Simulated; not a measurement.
# Si2Os2Ho, r2SCAN: a self-consistent calculation at fixed positions

Program: an electronic-structure code (development build), plane waves with its own PAW datasets. The cell is strained, with displaced atoms. It was generated, and needn't be a real material.

## Input

Lengths are in Å, energies in eV and positions fractional. Keys for the starting density, mixing and convergence are left out.

```yaml
crystal:
  lattice:
    - [-0.00508, 4.198956, -0.016282]
    - [4.202855, -0.00508, -0.005942]
    - [2.10585, 2.116018, -4.969354]
  atoms:
    - { symbol: Si, position: [0.436613, 0.379394, 0.270612] }
    - { symbol: Si, position: [0.6352, 0.612669, 0.737774] }
    - { symbol: Os, position: [0.809111, 0.315095, 0.445902] }
    - { symbol: Os, position: [0.241023, 0.762461, 0.485628] }
    - { symbol: Ho, position: [0.988538, 0.003951, 0.037711] }
kpoints:
  mp_grid: { grid: [5, 5, 4], shift: [0.5, 0.0, 0.5] }
magnetization:
  spin_polarized: false
scf:
  occupations: { method: fermi_dirac }
  lower_state_search: standard
hamiltonian:
  pseudopotentials: { kind: paw }
  xc: r2scan
basis:
  ecutwfc: 500
```

## Result

- Free energy: -35403.4997 eV per cell, -7080.6999 eV per atom (its zero depends on the PAW datasets)
- Energy extrapolated to zero smearing: -35403.2970 eV per cell
- Valence electrons: 61
- k-points at the start of the run: 50
- Spin: not polarised

Electrons near each atom are the smooth valence density's integral over a sphere (radii in Å: Si 1.40, Os 1.40, Ho 1.40). The spheres may overlap, only waves up to 11 Å⁻¹ are summed, and the values aren't ionic charges.

| Atom | Electrons |
|---|---|
| Si 1 | 4.43 |
| Si 2 | 3.74 |
| Os 3 | 15.27 |
| Os 4 | 15.13 |
| Ho 5 | 18.93 |

Long-wave Fourier components of the smooth valence density, as its integral over the cell times exp(-iG·r), in electrons:

| h k l | d, Å | Re | Im |
|---|---|---|---|
| 0 0 1 | 4.958 | -8.72 | -9.61 |
| 1 0 1 | 3.877 | 11.7 | -2.24 |
| 0 1 1 | 3.874 | 13.9 | -4.08 |
| 0 1 0 | 3.866 | 9.24 | 0.45 |
| 1 0 0 | 3.856 | 17.4 | 1.08 |
| 1 -1 0 | 2.974 | -2.65 | -0.89 |
| 1 1 1 | 2.967 | -2.08 | 0.21 |
| 1 0 2 | 2.607 | 11.8 | -5.25 |
| 0 1 2 | 2.602 | 13.1 | -5.63 |
| 0 1 -1 | 2.595 | 16.8 | 0.63 |
| 1 0 -1 | 2.587 | 7.62 | 5.31 |
| 1 -1 1 | 2.554 | 25.9 | 2.94 |
| 1 1 2 | 2.554 | 25.3 | -4.34 |
| 1 -1 -1 | 2.546 | 25.9 | 2.06 |

This state isn't known to be the ground state.
